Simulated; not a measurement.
# P4Cu2Y, PBE: a self-consistent calculation at fixed positions

Program: an electronic-structure code (development build), plane waves with its own PAW datasets. The cell is a crystal's, with a point defect. It was generated, and needn't be a real material.

## Input

Lengths are in Å, energies in eV and positions fractional. Keys for the starting density, mixing and convergence are left out.

```yaml
crystal:
  lattice:
    - [2.7293, 2.640921, -0.032834]
    - [2.704687, -2.616571, 0.023641]
    - [0.016845, 0.102383, -9.873507]
  atoms:
    - { symbol: P, position: [0.254123, 0.212978, 0.995005] }
    - { symbol: P, position: [0.72047, 0.726367, 0.98744] }
    - { symbol: Cu, position: [0.251861, 0.244668, 0.482658], spin: 1, spin_axis: [1.0, 0.0, 0.0] }
    - { symbol: Cu, position: [0.773165, 0.688309, 0.487912], spin: 1, spin_axis: [-0.5, 0.86602, 0.0] }
    - { symbol: "Y", position: [0.752649, 0.226853, 0.232416] }
    - { symbol: P, position: [0.307663, 0.714911, 0.368509] }
    - { symbol: P, position: [0.751715, 0.242184, 0.649115] }
kpoints:
  mp_grid: { grid: [5, 5, 2], shift: [0.0, 0.0, 0.5] }
magnetization:
  noncollinear: true
  spin_orbit: false
scf:
  occupations: { method: gaussian, width: 0.0504 }
hamiltonian:
  pseudopotentials: { kind: paw }
  xc: pbe
total_charge: 1
basis:
  ecutwfc: 420
```

## Result

- Free energy: -20130.3441 eV per cell, -2875.7634 eV per atom (its zero depends on the PAW datasets)
- Energy extrapolated to zero smearing: -20130.3398 eV per cell
- Valence electrons: 68
- k-points at the start of the run: 25
- Spin: spinor wavefunctions, with every site's spin moment under 0.01 μB

Electrons near each atom are the smooth valence density's integral over a sphere (radii in Å: P 1.39, Cu 1.40, Y 1.40). The spheres may overlap, only waves up to 11 Å⁻¹ are summed, and the values aren't ionic charges.

| Atom | Electrons |
|---|---|
| P 1 | 4.08 |
| P 2 | 4.05 |
| Cu 3 | 18.95 |
| Cu 4 | 18.94 |
| Y 5 | 8.80 |
| P 6 | 5.04 |
| P 7 | 4.03 |

Long-wave Fourier components of the smooth valence density, as its integral over the cell times exp(-iG·r), in electrons:

| h k l | d, Å | Re | Im |
|---|---|---|---|
| 0 0 1 | 9.872 | -32.3 | -12.5 |
| 0 0 2 | 4.936 | 30.9 | 5.46 |
| 1 0 0 | 3.795 | 0.70 | 6.35 |
| 0 1 0 | 3.761 | -4.79 | -7.48 |
| 1 0 1 | 3.563 | 0.07 | 1.31 |
| 0 1 -1 | 3.530 | 9.22 | 0.24 |
| 1 0 -1 | 3.522 | -4.03 | 0.50 |
| 0 1 1 | 3.500 | 2.66 | 0.22 |
| 0 0 3 | 3.291 | -23.4 | -2.95 |
| 1 0 2 | 3.034 | 6.85 | -5.92 |
| 0 1 -2 | 3.010 | -2.07 | 5.82 |
| 1 0 -2 | 2.984 | -3.54 | -4.88 |
| 0 1 2 | 2.973 | -8.91 | 2.97 |
| 1 1 0 | 2.717 | -22.5 | -3.91 |

This state isn't known to be the ground state.
